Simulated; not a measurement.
# Ag2Fe2S4TiF6Zr, PBE: a self-consistent calculation at fixed positions

Program: an electronic-structure code (development build), plane waves with its own PAW datasets. The cell is a stack of two films. It was generated, and needn't be a real material.

## Input

Lengths are in Å, energies in eV and positions fractional. Keys for the starting density, mixing and convergence are left out.

```yaml
crystal:
  lattice:
    - [5.572444, -0.016818, -0.013144]
    - [2.802819, -5.512298, 0.012314]
    - [-0.024175, -0.035199, 10.267207]
  atoms:
    - { symbol: Ag, position: [0.069451, 0.000726, 0.460355] }
    - { symbol: Ag, position: [0.343234, 0.438153, 0.337245] }
    - { symbol: Fe, position: [0.627661, 0.822816, 0.19644], spin: 4.0 }
    - { symbol: Fe, position: [0.949329, 0.19675, 0.102875], spin: -4.0 }
    - { symbol: S, position: [0.040252, 0.500308, 0.177155] }
    - { symbol: S, position: [0.777045, 0.082016, 0.261055] }
    - { symbol: S, position: [0.485525, 0.749765, 0.391391] }
    - { symbol: S, position: [0.37786, 0.911993, 0.025757] }
    - { symbol: Ti, position: [0.358899, 0.137001, 0.788205], spin: 1.0 }
    - { symbol: F, position: [0.045569, 0.283395, 0.676802] }
    - { symbol: F, position: [0.712201, 0.937193, 0.912358] }
    - { symbol: F, position: [0.547939, 0.779101, 0.668533] }
    - { symbol: F, position: [0.192295, 0.44419, 0.91301] }
    - { symbol: F, position: [0.234603, 0.89625, 0.887882] }
    - { symbol: F, position: [0.545445, 0.267208, 0.679681] }
    - { symbol: Zr, position: [0.711014, 0.433726, 0.597854] }
kpoints:
  mp_grid: { grid: [4, 3, 2], shift: [0.0, 0.5, 0.0] }
magnetization:
  spin_polarized: true
scf:
  occupations: { method: fermi_dirac }
hamiltonian:
  pseudopotentials: { kind: paw }
  xc: pbe
basis:
  ecutwfc: 420
```

## Result

- Free energy: -39284.8403 eV per cell, -2455.3025 eV per atom (its zero depends on the PAW datasets)
- Energy extrapolated to zero smearing: -39284.6866 eV per cell
- Valence electrons: 160
- k-points at the start of the run: 14
- Spin: collinear
- Total spin moment of the cell: about 0.4 μB

Electrons near each atom are the smooth valence density's integral over a sphere (radii in Å: Ag 1.40, Fe 1.40, S 1.32, Ti 1.40, F 0.96, Zr 1.40). The spheres may overlap, only waves up to 11 Å⁻¹ are summed, and the values aren't ionic charges. The spin moments are the program's own, from other spheres that don't overlap.

| Atom | Electrons | Spin moment, μB |
|---|---|---|
| Ag 1 | 18.19 | 0.00 |
| Ag 2 | 18.18 | 0.00 |
| Fe 3 | 15.86 | 2.37 |
| Fe 4 | 15.41 | -2.90 |
| S 5 | 5.45 | -0.04 |
| S 6 | 5.50 | -0.02 |
| S 7 | 5.52 | 0.02 |
| S 8 | 5.98 | -0.04 |
| Ti 9 | 11.08 | 0.82 |
| F 10 | 6.85 | 0.00 |
| F 11 | 6.63 | -0.01 |
| F 12 | 6.71 | 0.00 |
| F 13 | 6.61 | -0.02 |
| F 14 | 6.78 | -0.03 |
| F 15 | 6.83 | 0.00 |
| Zr 16 | 10.59 | 0.04 |

Long-wave Fourier components of the smooth valence density, as its integral over the cell times exp(-iG·r), in electrons:

| h k l | d, Å | Re | Im |
|---|---|---|---|
| 0 0 1 | 10.267 | -5.13 | -11.9 |
| 0 1 0 | 5.504 | 17.7 | -15.4 |
| 0 0 2 | 5.133 | -12.1 | -1.15 |
| 1 1 0 | 4.984 | -0.81 | -17.3 |
| 1 0 0 | 4.960 | -6.10 | -9.25 |
| 0 1 1 | 4.865 | 22.6 | 6.41 |
| 0 1 -1 | 4.837 | -0.57 | -1.00 |
| 1 1 -1 | 4.485 | -32.6 | 9.78 |
| 1 1 1 | 4.481 | -16.4 | -7.00 |
| 1 0 -1 | 4.479 | -1.73 | 10.1 |
| 1 0 1 | 4.453 | 10.1 | -4.78 |
| 0 1 2 | 3.767 | 1.80 | 7.41 |
| 0 1 -2 | 3.741 | 21.6 | 0.47 |
| 1 0 -2 | 3.580 | -10.5 | 1.80 |

This state isn't known to be the ground state.
